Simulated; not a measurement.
# Al2Si2Na2, PBE: a self-consistent calculation at fixed positions

Program: an electronic-structure code (development build), plane waves with its own PAW datasets. The cell matches entry 7221265 of the Crystallography Open Database, at 1.029 times its volume per atom.

## Input

Lengths are in Å, energies in eV and positions fractional. Keys for the starting density, mixing and convergence are left out.

```yaml
crystal:
  lattice:
    - [4.174431, 0.0, 0.0]
    - [0.0, 4.174431, 0.0]
    - [0.0, 0.0, 7.449366]
  atoms:
    - { symbol: Al, position: [0.75, 0.25, 0.0] }
    - { symbol: Al, position: [0.25, 0.75, 0.0] }
    - { symbol: Si, position: [0.25, 0.25, 0.223] }
    - { symbol: Si, position: [0.75, 0.75, 0.777] }
    - { symbol: Na, position: [0.25, 0.25, 0.622] }
    - { symbol: Na, position: [0.75, 0.75, 0.378] }
kpoints:
  mp_grid: { grid: [4, 4, 3], shift: [0.0, 0.0, 0.0] }
magnetization:
  spin_polarized: false
scf:
  occupations: { method: fermi_dirac }
  lower_state_search: "off"
hamiltonian:
  pseudopotentials: { kind: paw }
  xc: pbe
basis:
  ecutwfc: 420
```

## Result

- Free energy: -5319.7422 eV per cell, -886.6237 eV per atom (its zero depends on the PAW datasets)
- Energy extrapolated to zero smearing: -5319.7121 eV per cell
- Valence electrons: 32
- k-points at the start of the run: 12
- Spin: not polarised

Electrons near each atom are the smooth valence density's integral over a sphere (radii in Å: Al 1.40, Si 1.40, Na 1.40). The spheres may overlap, only waves up to 11 Å⁻¹ are summed, and the values aren't ionic charges.

| Atom | Electrons |
|---|---|
| Al 1 | 2.03 |
| Al 2 | 2.03 |
| Si 3 | 3.23 |
| Si 4 | 3.23 |
| Na 5 | 8.27 |
| Na 6 | 8.27 |

Long-wave Fourier components of the smooth valence density, as its integral over the cell times exp(-iG·r), in electrons:

| h k l | d, Å | Re | Im |
|---|---|---|---|
| 0 0 1 | 7.449 | -6.29 | 0.00 |
| 0 0 2 | 3.725 | -0.95 | 0.00 |
| 0 1 1 | 3.642 | 6.41 | 0.00 |
| 0 1 -1 | 3.642 | -6.41 | 0.00 |
| 1 0 1 | 3.642 | 6.41 | 0.00 |
| 1 0 -1 | 3.642 | -6.41 | 0.00 |
| 1 1 0 | 2.952 | -14.4 | 0.00 |
| 1 -1 0 | 2.952 | 14.4 | 0.00 |
| 0 1 2 | 2.779 | -13.5 | 0.00 |
| 0 1 -2 | 2.779 | 13.5 | 0.00 |
| 1 0 2 | 2.779 | -13.5 | 0.00 |
| 1 0 -2 | 2.779 | 13.5 | 0.00 |
| 1 1 1 | 2.744 | 9.56 | 0.00 |
| 1 1 -1 | 2.744 | 9.56 | 0.00 |

This state isn't known to be the ground state.
